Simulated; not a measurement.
# NiCr2S4, r2SCAN +U with spin-orbit coupling: a self-consistent calculation at fixed positions

Program: an electronic-structure code (development build), plane waves with its own PAW datasets. The cell is strained, with displaced atoms. It was generated, and needn't be a real material.

## Input

Lengths are in Å, energies in eV and positions fractional. Keys for the starting density, mixing and convergence are left out.

```yaml
crystal:
  lattice:
    - [0.030053, 3.473673, -0.045524]
    - [5.893504, 0.052197, -0.013067]
    - [-2.818204, 1.785765, -5.712864]
  atoms:
    - { symbol: Ni, position: [0.527839, 0.492246, 0.959885], spin: 2, spin_axis: [-0.42598, 0.26993, -0.86353] }
    - { symbol: Cr, position: [0.267055, 0.761597, 0.48895], spin: -3, spin_axis: [-0.42598, 0.26993, -0.86353] }
    - { symbol: Cr, position: [0.688201, 0.258428, 0.48624], spin: 3, spin_axis: [-0.42598, 0.26993, -0.86353] }
    - { symbol: S, position: [0.885205, 0.469679, 0.281712] }
    - { symbol: S, position: [0.138563, 0.546681, 0.726215] }
    - { symbol: S, position: [0.398085, 0.946936, 0.245348] }
    - { symbol: S, position: [0.603588, 0.011882, 0.739743] }
kpoints:
  mp_grid: { grid: [6, 4, 3], shift: [0.0, 0.5, 0.5] }
magnetization:
  noncollinear: true
  spin_orbit: true
scf:
  occupations: { method: fermi_dirac, width: 0.0487 }
hamiltonian:
  pseudopotentials: { kind: paw_fr }
  xc: r2scan
  hubbard:
    projectors: all-electron-ortho-atomic
    sites:
      - { species: Cr, l: d, u_eff: 1.41 }
      - { species: Ni, l: d, u_eff: 4.11 }
basis:
  ecutwfc: 500
```

## Result

- Free energy: -16231.4439 eV per cell, -2318.7777 eV per atom (its zero depends on the PAW datasets)
- Energy extrapolated to zero smearing: -16231.4439 eV per cell
- Valence electrons: 70
- k-points at the start of the run: 72
- Spin: spinor wavefunctions
- Total spin moment of the cell: about (-0.8, 0.5, -1.7) μB

Electrons near each atom are the smooth valence density's integral over a sphere (radii in Å: Ni 1.38, Cr 1.40, S 1.32). The spheres may overlap, only waves up to 11 Å⁻¹ are summed, and the values aren't ionic charges. The spin moments are the program's own, under a smooth weight round each atom that overlaps its neighbours', so an atom can show some of a neighbour's spin and they needn't add up to the total.

| Atom | Electrons | Spin moment (x, y, z), μB |
|---|---|---|
| Ni 1 | 17.16 | -0.66, 0.42, -1.35 |
| Cr 2 | 13.64 | 1.09, -0.69, 2.22 |
| Cr 3 | 13.51 | -1.15, 0.73, -2.33 |
| S 4 | 5.59 | -0.03, 0.02, -0.07 |
| S 5 | 5.60 | -0.04, 0.02, -0.08 |
| S 6 | 5.49 | 0.00, 0.00, -0.01 |
| S 7 | 5.42 | -0.01, 0.01, -0.02 |

Eigenvalues of the Hubbard occupation matrices (spin and orbital together):

- Ni 1 3d: 0.17 0.24 0.99 0.99 0.99 0.99 0.99 0.99 1.00 1.00
- Cr 2 3d: 0.08 0.10 0.10 0.32 0.33 0.44 0.48 0.97 0.97 0.98
- Cr 3 3d: 0.09 0.09 0.10 0.27 0.29 0.45 0.49 0.98 0.98 0.98

Long-wave Fourier components of the smooth valence density, as the integral over the cell of the density times exp(-iG·r), in electrons:

| h k l | d, Å | Re | Im |
|---|---|---|---|
| 0 0 1 | 5.695 | -10.4 | 2.19 |
| 0 1 0 | 5.280 | -15.7 | 0.84 |
| 0 1 -1 | 5.187 | -14.0 | 2.94 |
| 1 0 1 | 3.346 | -9.08 | -0.51 |
| 1 0 0 | 3.298 | -19.2 | 1.45 |
| 0 1 1 | 3.224 | -12.8 | -3.94 |
| 0 1 -2 | 3.160 | -13.2 | 5.97 |
| 1 1 0 | 3.014 | 25.2 | -0.40 |
| 1 -1 1 | 2.970 | 26.6 | 5.69 |
| 0 2 -1 | 2.946 | 26.0 | -6.06 |
| 0 0 2 | 2.848 | 20.0 | 8.97 |
| 1 1 1 | 2.702 | -10.3 | -1.05 |
| 1 -1 2 | 2.645 | 4.52 | -2.83 |
| 0 2 0 | 2.640 | 2.89 | 4.04 |

This state isn't known to be the ground state.
